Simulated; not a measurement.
# Li2Se2H2, a composed functional: a self-consistent calculation at fixed positions

Program: an electronic-structure code (development build), plane waves with its own PAW datasets. The cell is a known structure type with other elements put in, then strained and with its atoms displaced. It was generated, and needn't be a real material.

## Input

Lengths are in Å, energies in eV and positions fractional. Keys for the starting density, mixing and convergence are left out.

```yaml
crystal:
  lattice:
    - [-6.519827, -0.06838, 0.022224]
    - [-0.041153, -3.072047, 2.947036]
    - [0.021247, 2.975832, 2.849013]
  atoms:
    - { symbol: Li, position: [0.496177, 0.497495, 0.501957] }
    - { symbol: Li, position: [0.99672, 0.51091, 0.506447] }
    - { symbol: Se, position: [0.255895, 0.479074, 0.992043] }
    - { symbol: Se, position: [0.745511, 0.009917, 0.466557] }
    - { symbol: H, position: [0.751689, 0.97727, 0.139446] }
    - { symbol: H, position: [0.252079, 0.12822, 0.003436] }
kpoints:
  mp_grid: { grid: [3, 4, 5], shift: [0.5, 0.0, 0.0] }
magnetization:
  spin_polarized: false
scf:
  occupations: { method: fermi_dirac }
  lower_state_search: "off"
hamiltonian:
  pseudopotentials: { kind: paw }
  xc: { exchange: r2scan, correlation: pbesol }
basis:
  ecutwfc: 500
```

## Result

- Free energy: -11416.0025 eV per cell, -1902.6671 eV per atom (its zero depends on the PAW datasets)
- Energy extrapolated to zero smearing: -11416.0025 eV per cell
- Valence electrons: 40
- k-points at the start of the run: 31
- Spin: not polarised

Electrons near each atom are the smooth valence density's integral over a sphere (radii in Å: Li 1.40, Se 1.40, H 0.66). The spheres may overlap, only waves up to 11 Å⁻¹ are summed, and the values aren't ionic charges.

| Atom | Electrons |
|---|---|
| Li 1 | 2.65 |
| Li 2 | 2.58 |
| Se 3 | 15.24 |
| Se 4 | 15.38 |
| H 5 | 0.81 |
| H 6 | 0.68 |

Long-wave Fourier components of the smooth valence density, as its integral over the cell times exp(-iG·r), in electrons:

| h k l | d, Å | Re | Im |
|---|---|---|---|
| 1 0 0 | 6.519 | -0.96 | 0.01 |
| 0 1 0 | 4.253 | -3.05 | -2.90 |
| 0 0 1 | 4.116 | -2.92 | -2.57 |
| 1 1 0 | 3.593 | -1.36 | 24.7 |
| 1 -1 0 | 3.531 | 1.59 | 24.0 |
| 1 0 -1 | 3.495 | -3.75 | -24.0 |
| 1 0 1 | 3.465 | 3.52 | -23.7 |
| 2 0 0 | 3.259 | -20.3 | 0.40 |
| 0 1 -1 | 3.022 | -17.2 | 2.16 |
| 0 1 1 | 2.897 | -16.7 | -4.60 |
| 1 1 -1 | 2.764 | -3.93 | 0.13 |
| 1 -1 1 | 2.720 | 5.18 | 0.40 |
| 1 1 1 | 2.653 | 0.27 | -0.14 |
| 1 -1 -1 | 2.641 | 0.98 | 0.03 |

This state isn't known to be the ground state.
